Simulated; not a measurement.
# O3HgV, r2SCAN: a self-consistent calculation at fixed positions

Program: an electronic-structure code (development build), plane waves with its own PAW datasets. The cell is a known structure type with other elements put in, then strained and with its atoms displaced. It was generated, and needn't be a real material.

## Input

Lengths are in Å, energies in eV and positions fractional. Keys for the starting density, mixing and convergence are left out.

```yaml
crystal:
  lattice:
    - [3.76396, 0.005856, 0.003715]
    - [0.005856, 3.777857, 0.002165]
    - [0.003715, 0.002165, 3.775692]
  atoms:
    - { symbol: O, position: [0.493116, 0.509228, 0.997699] }
    - { symbol: O, position: [0.99615, 0.503654, 0.500568] }
    - { symbol: O, position: [0.50849, 0.004343, 0.507432] }
    - { symbol: Hg, position: [0.003716, 0.997728, 0.992989] }
    - { symbol: V, position: [0.499018, 0.491492, 0.499085] }
kpoints:
  mp_grid: { grid: [5, 5, 5], shift: [0.5, 0.0, 0.5] }
magnetization:
  spin_polarized: false
scf:
  occupations: { method: fermi_dirac }
  lower_state_search: "off"
hamiltonian:
  pseudopotentials: { kind: paw }
  xc: r2scan
basis:
  ecutwfc: 500
```

## Result

- Free energy: -18450.6792 eV per cell, -3690.1358 eV per atom (its zero depends on the PAW datasets)
- Energy extrapolated to zero smearing: -18450.6447 eV per cell
- Valence electrons: 51
- k-points at the start of the run: 63
- Spin: not polarised

Electrons near each atom are the smooth valence density's integral over a sphere (radii in Å: O 0.95, Hg 1.40, V 1.40). The spheres may overlap, only waves up to 11 Å⁻¹ are summed, and the values aren't ionic charges.

| Atom | Electrons |
|---|---|
| O 1 | 5.74 |
| O 2 | 5.74 |
| O 3 | 5.74 |
| Hg 4 | 18.34 |
| V 5 | 13.77 |

Long-wave Fourier components of the smooth valence density, as its integral over the cell times exp(-iG·r), in electrons:

| h k l | d, Å | Re | Im |
|---|---|---|---|
| 0 1 0 | 3.778 | 0.21 | -0.04 |
| 0 0 1 | 3.776 | 0.19 | 0.91 |
| 1 0 0 | 3.764 | 0.21 | -0.22 |
| 0 1 1 | 2.672 | 14.6 | 1.48 |
| 1 1 0 | 2.671 | 14.6 | 0.62 |
| 0 1 -1 | 2.669 | 14.6 | 0.17 |
| 1 0 1 | 2.668 | 14.6 | -0.41 |
| 1 0 -1 | 2.663 | 14.5 | -1.01 |
| 1 -1 0 | 2.662 | 14.5 | -0.46 |
| 1 1 1 | 2.183 | 12.9 | -0.54 |
| 1 1 -1 | 2.178 | 12.9 | -1.01 |
| 1 -1 1 | 2.176 | 12.8 | 0.62 |
| 1 -1 -1 | 2.175 | 12.8 | 0.14 |
| 0 2 0 | 1.889 | 20.7 | 0.15 |

This state isn't known to be the ground state.
